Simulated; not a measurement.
# F10As2, PBE: a self-consistent calculation at fixed positions

Program: an electronic-structure code (development build), plane waves with its own PAW datasets. The cell is a slab in vacuum. It was generated, and needn't be a real material.

## Input

Lengths are in Å, energies in eV and positions fractional. Keys for the starting density, mixing and convergence are left out.

```yaml
crystal:
  lattice:
    - [5.759717, 0.0, 0.0]
    - [-0.210663, 6.437911, 0.0]
    - [0.0, 0.0, 14.132626]
  atoms:
    - { symbol: F, position: [0.740703, 0.95456, 0.289927] }
    - { symbol: F, position: [0.743161, 0.473958, 0.055864] }
    - { symbol: F, position: [0.753999, 0.491977, 0.290615] }
    - { symbol: F, position: [0.749535, 0.008799, 0.056659] }
    - { symbol: F, position: [0.496902, 0.220249, 0.233991] }
    - { symbol: F, position: [0.498395, 0.732859, 0.11601] }
    - { symbol: F, position: [0.248809, 0.24798, 0.055581] }
    - { symbol: F, position: [0.003546, 0.735478, 0.116727] }
    - { symbol: F, position: [0.003363, 0.226665, 0.233862] }
    - { symbol: F, position: [0.249347, 0.718447, 0.289568] }
    - { symbol: As, position: [0.754155, 0.220685, 0.288706] }
    - { symbol: As, position: [0.753266, 0.745075, 0.057732] }
kpoints:
  mp_grid: { grid: [3, 3, 1], shift: [0.5, 0.5, 0.0] }
magnetization:
  spin_polarized: false
scf:
  occupations: { method: fermi_dirac }
  lower_state_search: "off"
hamiltonian:
  pseudopotentials: { kind: paw }
  xc: pbe
basis:
  ecutwfc: 420
```

## Result

- Free energy: -17783.1794 eV per cell, -1481.9316 eV per atom (its zero depends on the PAW datasets)
- Energy extrapolated to zero smearing: -17782.9110 eV per cell
- Valence electrons: 100
- k-points at the start of the run: 5
- Spin: not polarised

Electrons near each atom are the smooth valence density's integral over a sphere (radii in Å: F 0.96, As 1.40). The spheres may overlap, only waves up to 11 Å⁻¹ are summed, and the values aren't ionic charges.

| Atom | Electrons |
|---|---|
| F 1 | 6.71 |
| F 2 | 6.68 |
| F 3 | 6.68 |
| F 4 | 6.71 |
| F 5 | 6.75 |
| F 6 | 6.74 |
| F 7 | 6.39 |
| F 8 | 6.74 |
| F 9 | 6.78 |
| F 10 | 6.39 |
| As 11 | 16.74 |
| As 12 | 16.58 |

Long-wave Fourier components of the smooth valence density, as its integral over the cell times exp(-iG·r), in electrons:

| h k l | d, Å | Re | Im |
|---|---|---|---|
| 0 0 1 | 14.133 | 36.2 | -69.7 |
| 0 0 2 | 7.066 | -15.8 | -22.0 |
| 0 1 0 | 6.438 | 1.37 | 0.30 |
| 0 1 1 | 5.859 | -7.76 | 11.6 |
| 0 1 -1 | 5.859 | 5.51 | 15.5 |
| 1 0 0 | 5.757 | 0.11 | 37.7 |
| 1 0 1 | 5.331 | 24.4 | 12.6 |
| 1 0 -1 | 5.331 | -24.5 | 12.9 |
| 0 1 2 | 4.759 | 11.7 | 21.4 |
| 0 1 -2 | 4.759 | -17.8 | 19.0 |
| 0 0 3 | 4.711 | 25.0 | -2.62 |
| 1 0 2 | 4.463 | 2.88 | -2.01 |
| 1 0 -2 | 4.463 | -3.18 | -2.10 |
| 1 -1 0 | 4.363 | 0.08 | 2.87 |

This state isn't known to be the ground state.
